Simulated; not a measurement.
# Fe2N4C2, r2SCAN: a self-consistent calculation at fixed positions

Program: an electronic-structure code (development build), plane waves with its own PAW datasets. The cell is a slab in vacuum. It was generated, and needn't be a real material.

## Input

Lengths are in Å, energies in eV and positions fractional. Keys for the starting density, mixing and convergence are left out.

```yaml
crystal:
  lattice:
    - [5.715752, 0.0, 0.0]
    - [-0.020804, -9.325978, 0.0]
    - [0.0, 0.0, 12.505575]
  atoms:
    - { symbol: Fe, position: [0.245479, 0.499064, 0.064809] }
    - { symbol: Fe, position: [0.242895, 0.998992, 0.066129] }
    - { symbol: "N", position: [0.902572, 0.375598, 0.065932] }
    - { symbol: "N", position: [0.584245, 0.880606, 0.067456] }
    - { symbol: "N", position: [0.905826, 0.123956, 0.064272] }
    - { symbol: "N", position: [0.570627, 0.620583, 0.06707] }
    - { symbol: C, position: [0.916056, 0.249337, 0.063678] }
    - { symbol: C, position: [0.578286, 0.753387, 0.065789] }
kpoints:
  mp_grid: { grid: [3, 2, 1], shift: [0.0, 0.0, 0.0] }
magnetization:
  spin_polarized: false
scf:
  occupations: { method: fermi_dirac }
  lower_state_search: "off"
hamiltonian:
  pseudopotentials: { kind: paw }
  xc: r2scan
basis:
  ecutwfc: 500
```

## Result

- Free energy: -10998.8931 eV per cell, -1374.8616 eV per atom (its zero depends on the PAW datasets)
- Energy extrapolated to zero smearing: -10998.7976 eV per cell
- Valence electrons: 60
- k-points at the start of the run: 4
- Spin: not polarised

Electrons near each atom are the smooth valence density's integral over a sphere (radii in Å: Fe 1.40, N 1.02, C 1.06). The spheres may overlap, only waves up to 11 Å⁻¹ are summed, and the values aren't ionic charges.

| Atom | Electrons |
|---|---|
| Fe 1 | 14.80 |
| Fe 2 | 14.77 |
| N 3 | 5.30 |
| N 4 | 5.29 |
| N 5 | 5.33 |
| N 6 | 5.18 |
| C 7 | 5.61 |
| C 8 | 5.32 |

Long-wave Fourier components of the smooth valence density, as the integral over the cell of the density times exp(-iG·r), in electrons:

| h k l | d, Å | Re | Im |
|---|---|---|---|
| 0 0 1 | 12.506 | 53.5 | -23.4 |
| 0 1 0 | 9.326 | 0.11 | -0.19 |
| 0 1 1 | 7.476 | 0.12 | -0.36 |
| 0 1 -1 | 7.476 | 0.01 | -0.10 |
| 0 0 2 | 6.253 | 36.8 | -39.8 |
| 1 0 0 | 5.716 | 0.43 | -15.3 |
| 1 0 1 | 5.199 | -5.57 | -13.9 |
| 1 0 -1 | 5.199 | 6.47 | -13.8 |
| 0 1 2 | 5.194 | -0.02 | -0.51 |
| 0 1 -2 | 5.194 | -0.09 | -0.11 |
| 1 -1 0 | 4.878 | -0.48 | 16.3 |
| 1 1 0 | 4.869 | 1.18 | -15.8 |
| 0 2 0 | 4.663 | 22.0 | 0.40 |
| 1 -1 1 | 4.545 | 5.81 | 14.7 |

This state isn't known to be the ground state. Spin polarisation was switched off, and a magnetic state may lie much lower.
